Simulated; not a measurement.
# WSr2O6Co, a composed functional: a self-consistent calculation at fixed positions

Program: an electronic-structure code (development build), plane waves with its own PAW datasets. The cell matches entry 1541622 of the Crystallography Open Database, at 1.003 times its volume per atom.

## Input

Lengths are in Å, energies in eV and positions fractional. Keys for the starting density, mixing and convergence are left out.

```yaml
crystal:
  lattice:
    - [0.0, 3.956196, 3.956196]
    - [3.956196, 0.0, 3.956196]
    - [3.956196, 3.956196, 0.0]
  atoms:
    - { symbol: W, position: [0.0, 0.0, 0.0] }
    - { symbol: Sr, position: [0.25, 0.25, 0.25] }
    - { symbol: Sr, position: [0.75, 0.75, 0.75] }
    - { symbol: O, position: [0.75, 0.25, 0.25] }
    - { symbol: O, position: [0.25, 0.75, 0.25] }
    - { symbol: O, position: [0.25, 0.75, 0.75] }
    - { symbol: O, position: [0.75, 0.25, 0.75] }
    - { symbol: O, position: [0.25, 0.25, 0.75] }
    - { symbol: O, position: [0.75, 0.75, 0.25] }
    - { symbol: Co, position: [0.5, 0.5, 0.5] }
kpoints:
  mp_grid: { grid: [2, 2, 2], shift: [0, 0, 0] }
magnetization:
  spin_polarized: false
scf:
  occupations: { method: fermi_dirac }
hamiltonian:
  pseudopotentials: { kind: paw }
  xc:
    exchange: pbe
    correlation: pbe
    exx: { coeff: 0.141, omega: 0.145 }
basis:
  ecutwfc: 420
```

## Result

The hybrid ran on the mesh above. Its free energy and density were then corrected to a 4×4×4 mesh, by adding the change that a PBE run showed between the two meshes.

- Free energy: -26012.7626 eV per cell, -2601.2763 eV per atom (its zero depends on the PAW datasets)
- Valence electrons: 87
- k-points at the start of the run: 3
- Spin: not polarised

Electrons near each atom are the smooth valence density's integral over a sphere (radii in Å: W 1.40, Sr 1.40, O 0.95, Co 1.39). The spheres may overlap, only waves up to 11 Å⁻¹ are summed, and the values aren't ionic charges.

| Atom | Electrons |
|---|---|
| W 1 | 13.02 |
| Sr 2 | 8.00 |
| Sr 3 | 8.00 |
| O 4 | 5.73 |
| O 5 | 5.73 |
| O 6 | 5.73 |
| O 7 | 5.73 |
| O 8 | 5.73 |
| O 9 | 5.73 |
| Co 10 | 17.26 |

Long-wave Fourier components of the smooth valence density, as its integral over the cell times exp(-iG·r), in electrons:

| h k l | d, Å | Re | Im |
|---|---|---|---|
| 0 0 1 | 4.568 | -4.59 | 0.00 |
| 0 1 0 | 4.568 | -4.59 | 0.00 |
| 1 0 0 | 4.568 | -4.59 | 0.00 |
| 1 1 1 | 4.568 | -4.59 | 0.00 |
| 0 1 1 | 3.956 | 21.2 | 0.00 |
| 1 0 1 | 3.956 | 21.2 | 0.00 |
| 1 1 0 | 3.956 | 21.2 | 0.00 |
| 1 1 2 | 2.797 | 18.4 | 0.00 |
| 1 2 1 | 2.797 | 18.4 | 0.00 |
| 1 -1 0 | 2.797 | 18.4 | 0.00 |
| 2 1 1 | 2.797 | 18.4 | 0.00 |
| 0 1 -1 | 2.797 | 18.4 | 0.00 |
| 1 0 -1 | 2.797 | 18.4 | 0.00 |
| 0 1 2 | 2.386 | -5.71 | 0.00 |

This state isn't known to be the ground state.
